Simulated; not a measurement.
# La6Sb2O6, a composed functional: a self-consistent calculation at fixed positions

Program: an electronic-structure code (development build), plane waves with its own PAW datasets. The cell is strained, with displaced atoms. It was generated, and needn't be a real material.

## Input

Lengths are in Å, energies in eV and positions fractional. Keys for the starting density, mixing and convergence are left out.

```yaml
crystal:
  lattice:
    - [0.001667, 4.135588, 0.079539]
    - [6.923783, -2.06498, 0.018936]
    - [-1.119507, 1.857297, -10.802332]
  atoms:
    - { symbol: La, position: [0.616447, 0.790364, 0.557902] }
    - { symbol: La, position: [0.395714, 0.210011, 0.437539] }
    - { symbol: La, position: [0.611224, 0.358759, 0.102187] }
    - { symbol: La, position: [0.350747, 0.654631, 0.899602] }
    - { symbol: La, position: [0.162505, 0.095591, 0.792411] }
    - { symbol: La, position: [0.855272, 0.897137, 0.20752] }
    - { symbol: Sb, position: [0.114849, 0.563518, 0.323541] }
    - { symbol: Sb, position: [0.861572, 0.443108, 0.683168] }
    - { symbol: O, position: [0.189212, 0.964638, 0.582023] }
    - { symbol: O, position: [0.833441, 0.031035, 0.413632] }
    - { symbol: O, position: [0.431718, 0.087199, 0.204877] }
    - { symbol: O, position: [0.559258, 0.917654, 0.802056] }
    - { symbol: O, position: [0.165159, 0.313168, 0.994374] }
    - { symbol: O, position: [0.841839, 0.69867, 0.017933] }
kpoints:
  mp_grid: { grid: [5, 3, 2], shift: [0.0, 0.5, 0.5] }
magnetization:
  spin_polarized: false
scf:
  occupations: { method: fermi_dirac }
  lower_state_search: "off"
hamiltonian:
  pseudopotentials: { kind: paw }
  xc: { exchange: rpbe, correlation: lda }
basis:
  ecutwfc: 420
```

## Result

- Free energy: -54538.1648 eV per cell, -3895.5832 eV per atom (its zero depends on the PAW datasets)
- Energy extrapolated to zero smearing: -54538.1615 eV per cell
- Valence electrons: 132
- k-points at the start of the run: 15
- Spin: not polarised

Electrons near each atom are the smooth valence density's integral over a sphere (radii in Å: La 1.40, Sb 1.40, O 0.95). The spheres may overlap, only waves up to 11 Å⁻¹ are summed, and the values aren't ionic charges.

| Atom | Electrons |
|---|---|
| La 1 | 8.23 |
| La 2 | 8.22 |
| La 3 | 8.33 |
| La 4 | 8.32 |
| La 5 | 8.26 |
| La 6 | 8.30 |
| Sb 7 | 13.32 |
| Sb 8 | 13.30 |
| O 9 | 5.74 |
| O 10 | 5.75 |
| O 11 | 5.73 |
| O 12 | 5.75 |
| O 13 | 5.71 |
| O 14 | 5.72 |

Long-wave Fourier components of the smooth valence density, as its integral over the cell times exp(-iG·r), in electrons:

| h k l | d, Å | Re | Im |
|---|---|---|---|
| 0 0 1 | 10.826 | -4.46 | -0.80 |
| 0 1 0 | 6.882 | 0.03 | 1.43 |
| 0 1 -1 | 6.124 | -7.07 | -0.10 |
| 0 1 1 | 5.536 | -9.91 | 0.08 |
| 0 0 2 | 5.413 | -6.43 | 0.63 |
| 0 1 -2 | 4.505 | 2.28 | -0.27 |
| 0 1 2 | 4.042 | -4.96 | 1.48 |
| 1 0 0 | 3.939 | 5.53 | -0.56 |
| 1 -1 0 | 3.901 | -3.32 | -3.66 |
| 1 -1 1 | 3.894 | 5.13 | -0.98 |
| 1 0 1 | 3.844 | -5.31 | -2.44 |
| 0 0 3 | 3.609 | 6.32 | -2.02 |
| 1 0 -1 | 3.574 | -2.69 | 0.12 |
| 1 -1 -1 | 3.481 | 9.13 | 2.34 |

This state isn't known to be the ground state.
